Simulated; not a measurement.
# Ce2Ge2Os2, PBE: a self-consistent calculation at fixed positions

Program: an electronic-structure code (development build), plane waves with its own PAW datasets. The cell is a known structure type with other elements put in, then strained and with its atoms displaced. It was generated, and needn't be a real material.

## Input

Lengths are in Å, energies in eV and positions fractional. Keys for the starting density, mixing and convergence are left out.

```yaml
crystal:
  lattice:
    - [4.180497, -0.139201, 0.006622]
    - [-0.139201, 4.336421, -0.045107]
    - [0.011055, -0.075302, 7.138306]
  atoms:
    - { symbol: Ce, position: [0.258255, 0.269645, 0.679683] }
    - { symbol: Ce, position: [0.765855, 0.761365, 0.316511] }
    - { symbol: Ge, position: [0.296037, 0.288138, 0.191377] }
    - { symbol: Ge, position: [0.75261, 0.747413, 0.844374] }
    - { symbol: Os, position: [0.78373, 0.276807, 0.006699] }
    - { symbol: Os, position: [0.212666, 0.737336, 0.99556] }
kpoints:
  mp_grid: { grid: [4, 4, 3], shift: [0.0, 0.5, 0.5] }
magnetization:
  spin_polarized: false
scf:
  occupations: { method: fermi_dirac }
  lower_state_search: "off"
hamiltonian:
  pseudopotentials: { kind: paw }
  xc: pbe
basis:
  ecutwfc: 420
```

## Result

- Free energy: -44511.4055 eV per cell, -7418.5676 eV per atom (its zero depends on the PAW datasets)
- Energy extrapolated to zero smearing: -44511.1757 eV per cell
- Valence electrons: 84
- k-points at the start of the run: 24
- Spin: not polarised

Electrons near each atom are the smooth valence density's integral over a sphere (radii in Å: Ce 1.40, Ge 1.40, Os 1.40). The spheres may overlap, only waves up to 11 Å⁻¹ are summed, and the values aren't ionic charges.

| Atom | Electrons |
|---|---|
| Ce 1 | 9.36 |
| Ce 2 | 9.40 |
| Ge 3 | 13.43 |
| Ge 4 | 13.78 |
| Os 5 | 15.15 |
| Os 6 | 15.22 |

Long-wave Fourier components of the smooth valence density, as its integral over the cell times exp(-iG·r), in electrons:

| h k l | d, Å | Re | Im |
|---|---|---|---|
| 0 0 1 | 7.137 | 32.5 | -1.65 |
| 0 1 0 | 4.329 | -6.33 | 0.51 |
| 1 0 0 | 4.174 | 2.53 | 0.51 |
| 0 1 -1 | 3.736 | 4.65 | 1.31 |
| 0 1 1 | 3.667 | -11.9 | 3.70 |
| 1 0 1 | 3.606 | -3.06 | 4.61 |
| 1 0 -1 | 3.600 | 10.5 | 0.34 |
| 0 0 2 | 3.569 | 1.34 | 2.26 |
| 1 -1 0 | 3.108 | 10.6 | -1.69 |
| 1 1 0 | 2.911 | -9.63 | 5.79 |
| 1 -1 1 | 2.867 | -12.7 | -2.32 |
| 1 -1 -1 | 2.832 | -11.4 | -0.52 |
| 0 1 -2 | 2.782 | 21.3 | 1.14 |
| 0 1 2 | 2.726 | -21.4 | 5.03 |

This state isn't known to be the ground state.
